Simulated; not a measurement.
# Cr2Se8P2, r2SCAN: a self-consistent calculation at fixed positions

Program: an electronic-structure code (development build), plane waves with its own PAW datasets. The cell is a known structure type with other elements put in, then strained and with its atoms displaced. It was generated, and needn't be a real material.

## Input

Lengths are in Å, energies in eV and positions fractional. Keys for the starting density, mixing and convergence are left out.

```yaml
crystal:
  lattice:
    - [5.768255, 3.859478, -0.014862]
    - [5.766251, -3.856474, -0.003257]
    - [0.223953, 0.009873, -6.53212]
  atoms:
    - { symbol: Cr, position: [0.496329, 0.516186, 0.97381] }
    - { symbol: Se, position: [0.872208, 0.377265, 0.847443] }
    - { symbol: Se, position: [0.623531, 0.100704, 0.124497] }
    - { symbol: Se, position: [0.37711, 0.816765, 0.81992] }
    - { symbol: Se, position: [0.136899, 0.639053, 0.192613] }
    - { symbol: Se, position: [0.693465, 0.58786, 0.30453] }
    - { symbol: Se, position: [0.409903, 0.319149, 0.680853] }
    - { symbol: Cr, position: [0.017272, 0.991889, 0.987903] }
    - { symbol: P, position: [0.543495, 0.030132, 0.819738] }
    - { symbol: P, position: [0.957595, 0.453045, 0.173711] }
    - { symbol: Se, position: [0.103977, 0.15768, 0.285805] }
    - { symbol: Se, position: [0.860654, 0.884182, 0.696316] }
kpoints:
  mp_grid: { grid: [3, 3, 3], shift: [0.0, 0.0, 0.0] }
magnetization:
  spin_polarized: false
scf:
  occupations: { method: fermi_dirac }
  lower_state_search: "off"
hamiltonian:
  pseudopotentials: { kind: paw }
  xc: r2scan
basis:
  ecutwfc: 500
```

## Result

- Free energy: -52107.0734 eV per cell, -4342.2561 eV per atom (its zero depends on the PAW datasets)
- Energy extrapolated to zero smearing: -52106.8364 eV per cell
- Valence electrons: 166
- k-points at the start of the run: 14
- Spin: not polarised

Electrons near each atom are the smooth valence density's integral over a sphere (radii in Å: Cr 1.40, Se 1.40, P 1.39). The spheres may overlap, only waves up to 11 Å⁻¹ are summed, and the values aren't ionic charges.

| Atom | Electrons |
|---|---|
| Cr 1 | 13.38 |
| Se 2 | 15.04 |
| Se 3 | 15.09 |
| Se 4 | 15.41 |
| Se 5 | 15.23 |
| Se 6 | 15.46 |
| Se 7 | 15.23 |
| Cr 8 | 13.22 |
| P 9 | 5.38 |
| P 10 | 5.96 |
| Se 11 | 15.30 |
| Se 12 | 15.14 |

Long-wave Fourier components of the smooth valence density, as its integral over the cell times exp(-iG·r), in electrons:

| h k l | d, Å | Re | Im |
|---|---|---|---|
| 0 0 1 | 6.532 | 39.4 | 3.30 |
| 1 0 0 | 6.413 | 2.31 | 8.15 |
| 0 1 0 | 6.411 | -1.67 | -2.38 |
| 1 1 0 | 5.764 | 16.9 | -1.27 |
| 1 0 1 | 4.628 | -2.64 | -15.9 |
| 0 1 1 | 4.616 | 1.17 | 11.0 |
| 0 1 -1 | 4.536 | 4.30 | -8.34 |
| 1 0 -1 | 4.526 | 0.30 | 17.8 |
| 1 1 1 | 4.401 | 14.9 | 4.31 |
| 1 1 -1 | 4.247 | 31.2 | -10.8 |
| 1 -1 0 | 3.858 | 11.9 | -2.71 |
| 2 1 0 | 3.440 | 3.26 | -19.3 |
| 1 2 0 | 3.439 | -0.54 | 24.7 |
| 1 -1 1 | 3.326 | -20.8 | 8.58 |

This state isn't known to be the ground state.
